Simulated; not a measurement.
# N3SC2H9, a composed functional: a self-consistent calculation at fixed positions

Program: an electronic-structure code (development build), plane waves with its own PAW datasets. The system is an isolated atom, molecule or cluster in a periodic box.

## Input

Lengths are in Å, energies in eV and positions fractional. Keys for the starting density, mixing and convergence are left out.

```yaml
crystal:
  lattice:
    - [13.685132, 0.0, 0.0]
    - [0.0, 14.627283, 0.0]
    - [0.0, 0.0, 13.649259]
  atoms:
    - { symbol: "N", position: [0.51028628, 0.63933897, 0.39605849] }
    - { symbol: S, position: [0.463782943, 0.529582041, 0.373088941] }
    - { symbol: C, position: [0.506956572, 0.476721018, 0.47932987] }
    - { symbol: "N", position: [0.605710259, 0.494323278, 0.499464993] }
    - { symbol: "N", position: [0.502126714, 0.373509115, 0.47161703] }
    - { symbol: C, position: [0.439699597, 0.502148185, 0.571159074] }
    - { symbol: H, position: [0.486374247, 0.651856911, 0.466083806] }
    - { symbol: H, position: [0.583468384, 0.636967774, 0.394271411] }
    - { symbol: H, position: [0.627889037, 0.461289831, 0.557078209] }
    - { symbol: H, position: [0.607260456, 0.565198892, 0.523297755] }
    - { symbol: H, position: [0.550536482, 0.355531836, 0.414043756] }
    - { symbol: H, position: [0.521434272, 0.348143089, 0.528747309] }
    - { symbol: H, position: [0.459954789, 0.566301036, 0.587108443] }
    - { symbol: H, position: [0.459437944, 0.462510883, 0.626911059] }
    - { symbol: H, position: [0.372110963, 0.491865608, 0.548239084] }
kpoints:
  mp_grid: { grid: [1, 1, 1], shift: [0.0, 0.0, 0.0] }
magnetization:
  spin_polarized: false
scf:
  occupations: { method: fixed }
  lower_state_search: "off"
hamiltonian:
  pseudopotentials: { kind: paw }
  xc: { exchange: { rpw86: 0.12, rpbe: 0.88 }, correlation: pbe }
basis:
  ecutwfc: 420
```

## Result

- Free energy: -2713.3765 eV per cell, -180.8918 eV per atom (its zero depends on the PAW datasets)
- Valence electrons: 38
- k-points at the start of the run: 1
- Spin: not polarised

Electrons near each atom are the smooth valence density's integral over a sphere (radii in Å: N 1.02, S 1.32, C 1.06, H 0.66). The spheres may overlap, only waves up to 11 Å⁻¹ are summed, and the values aren't ionic charges.

| Atom | Electrons |
|---|---|
| N 1 | 5.35 |
| S 2 | 5.85 |
| C 3 | 4.78 |
| N 4 | 5.55 |
| N 5 | 5.50 |
| C 6 | 4.90 |
| H 7 | 0.96 |
| H 8 | 1.00 |
| H 9 | 1.06 |
| H 10 | 0.87 |
| H 11 | 0.89 |
| H 12 | 1.22 |
| H 13 | 1.01 |
| H 14 | 1.01 |
| H 15 | 1.02 |

Long-wave Fourier components of the smooth valence density, as its integral over the cell times exp(-iG·r), in electrons:

| h k l | d, Å | Re | Im |
|---|---|---|---|
| 0 1 0 | 14.627 | -32.0 | 0.86 |
| 1 0 0 | 13.685 | -34.4 | 1.63 |
| 0 0 1 | 13.649 | -32.8 | -6.22 |
| 1 1 0 | 9.993 | 28.9 | -2.05 |
| 1 -1 0 | 9.993 | 28.6 | -0.48 |
| 0 1 1 | 9.979 | 30.3 | 4.53 |
| 0 1 -1 | 9.979 | 25.0 | -3.97 |
| 1 0 1 | 9.664 | 30.2 | 4.07 |
| 1 0 -1 | 9.664 | 29.1 | -8.17 |
| 1 1 1 | 8.063 | -27.8 | -2.72 |
| 1 1 -1 | 8.063 | -22.0 | 5.58 |
| 1 -1 1 | 8.063 | -22.4 | -2.27 |
| 1 -1 -1 | 8.063 | -26.7 | 6.34 |
| 0 2 0 | 7.314 | 18.6 | -0.87 |

This state isn't known to be the ground state.
